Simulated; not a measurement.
# F6NaBiCs2, BLYP: a self-consistent calculation at fixed positions

Program: an electronic-structure code (development build), plane waves with its own PAW datasets. The cell is strained, with displaced atoms. It was generated, and needn't be a real material.

## Input

Lengths are in Å, energies in eV and positions fractional. Keys for the starting density, mixing and convergence are left out.

```yaml
crystal:
  lattice:
    - [0.028332, 4.687091, 4.658582]
    - [4.667147, 0.045072, 4.641841]
    - [4.727162, 4.730365, -0.014943]
  atoms:
    - { symbol: F, position: [0.739918, 0.23414, 0.247135] }
    - { symbol: F, position: [0.244378, 0.768016, 0.22617] }
    - { symbol: F, position: [0.225411, 0.742075, 0.755579] }
    - { symbol: F, position: [0.741679, 0.238832, 0.779961] }
    - { symbol: F, position: [0.260538, 0.243713, 0.730924] }
    - { symbol: F, position: [0.755261, 0.741411, 0.25443] }
    - { symbol: Na, position: [0.484428, 0.497504, 0.509147] }
    - { symbol: Bi, position: [0.020972, 0.009361, 0.963277] }
    - { symbol: Cs, position: [0.251623, 0.268602, 0.227176] }
    - { symbol: Cs, position: [0.75183, 0.756098, 0.749356] }
kpoints:
  mp_grid: { grid: [4, 4, 4], shift: [0.5, 0.5, 0.5] }
magnetization:
  spin_polarized: false
scf:
  occupations: { method: fermi_dirac, width: 0.0113 }
  lower_state_search: "off"
hamiltonian:
  pseudopotentials: { kind: paw }
  xc: blyp
basis:
  ecutwfc: 420
```

## Result

- Free energy: -30168.5843 eV per cell, -3016.8584 eV per atom (its zero depends on the PAW datasets)
- Energy extrapolated to zero smearing: -30168.5843 eV per cell
- Valence electrons: 84
- k-points at the start of the run: 32
- Spin: not polarised

Electrons near each atom are the smooth valence density's integral over a sphere (radii in Å: F 0.96, Na 1.40, Bi 1.40, Cs 1.40). The spheres may overlap, only waves up to 11 Å⁻¹ are summed, and the values aren't ionic charges.

| Atom | Electrons |
|---|---|
| F 1 | 6.66 |
| F 2 | 6.68 |
| F 3 | 6.69 |
| F 4 | 6.70 |
| F 5 | 6.70 |
| F 6 | 6.65 |
| Na 7 | 8.32 |
| Bi 8 | 12.60 |
| Cs 9 | 6.68 |
| Cs 10 | 6.68 |

Long-wave Fourier components of the smooth valence density, as its integral over the cell times exp(-iG·r), in electrons:

| h k l | d, Å | Re | Im |
|---|---|---|---|
| 0 0 1 | 5.444 | 5.89 | 2.92 |
| 1 1 1 | 5.421 | 4.99 | 0.08 |
| 1 0 0 | 5.378 | 3.88 | -2.12 |
| 0 1 0 | 5.352 | 4.62 | -0.71 |
| 1 0 1 | 4.686 | 20.6 | 1.62 |
| 0 1 1 | 4.682 | 20.2 | 1.38 |
| 1 1 0 | 4.658 | 20.0 | 2.48 |
| 1 1 2 | 3.344 | 11.2 | 2.00 |
| 1 0 -1 | 3.313 | 10.4 | -2.11 |
| 2 1 1 | 3.304 | 10.4 | 2.89 |
| 0 1 -1 | 3.303 | 10.9 | -2.02 |
| 1 2 1 | 3.291 | 11.3 | -4.46 |
| 1 -1 0 | 3.281 | 10.9 | -1.86 |
| 0 1 2 | 2.842 | 0.11 | 3.12 |

This state isn't known to be the ground state.
